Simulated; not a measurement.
# SrBr, r2SCAN: a self-consistent calculation at fixed positions

Program: an electronic-structure code (development build), plane waves with its own PAW datasets. The cell is a known structure type with other elements put in, then strained and with its atoms displaced. It was generated, and needn't be a real material.

## Input

Lengths are in Å, energies in eV and positions fractional. Keys for the starting density, mixing and convergence are left out.

```yaml
crystal:
  lattice:
    - [0.140635, 3.116312, 3.207751]
    - [3.357546, 0.000266, 3.348121]
    - [3.285074, 3.18421, 0.072737]
  atoms:
    - { symbol: Sr, position: [0.982997, 0.996793, 0.019741] }
    - { symbol: Br, position: [0.500825, 0.506473, 0.483681] }
kpoints:
  mp_grid: { grid: [5, 5, 5], shift: [0.5, 0.0, 0.0] }
magnetization:
  spin_polarized: false
scf:
  occupations: { method: fermi_dirac, width: 0.0144 }
  lower_state_search: "off"
hamiltonian:
  pseudopotentials: { kind: paw }
  xc: r2scan
basis:
  ecutwfc: 500
```

## Result

- Free energy: -6350.9434 eV per cell, -3175.4717 eV per atom (its zero depends on the PAW datasets)
- Energy extrapolated to zero smearing: -6350.9424 eV per cell
- Valence electrons: 17
- k-points at the start of the run: 63
- Spin: not polarised

Electrons near each atom are the smooth valence density's integral over a sphere (radii in Å: Sr 1.40, Br 1.40). The spheres may overlap, only waves up to 11 Å⁻¹ are summed, and the values aren't ionic charges.

| Atom | Electrons |
|---|---|
| Sr 1 | 8.03 |
| Br 2 | 6.14 |

Long-wave Fourier components of the smooth valence density, as its integral over the cell times exp(-iG·r), in electrons:

| h k l | d, Å | Re | Im |
|---|---|---|---|
| 1 1 1 | 3.788 | 1.80 | -0.21 |
| 0 1 0 | 3.788 | 1.80 | 0.29 |
| 0 0 1 | 3.682 | 1.73 | -1.12 |
| 1 0 0 | 3.577 | 1.71 | 0.61 |
| 0 1 1 | 3.245 | 8.24 | -0.32 |
| 1 1 0 | 3.236 | 8.20 | 0.48 |
| 1 0 1 | 3.149 | 7.93 | 0.22 |
| 1 2 1 | 2.371 | 4.94 | 0.10 |
| 1 1 2 | 2.286 | 4.48 | -0.15 |
| 0 1 -1 | 2.282 | 4.45 | 0.24 |
| 1 -1 0 | 2.235 | 4.25 | 0.30 |
| 2 1 1 | 2.232 | 4.22 | 0.39 |
| 1 0 -1 | 2.219 | 4.10 | 0.53 |
| 1 2 2 | 1.996 | 1.59 | -0.31 |

This state isn't known to be the ground state.
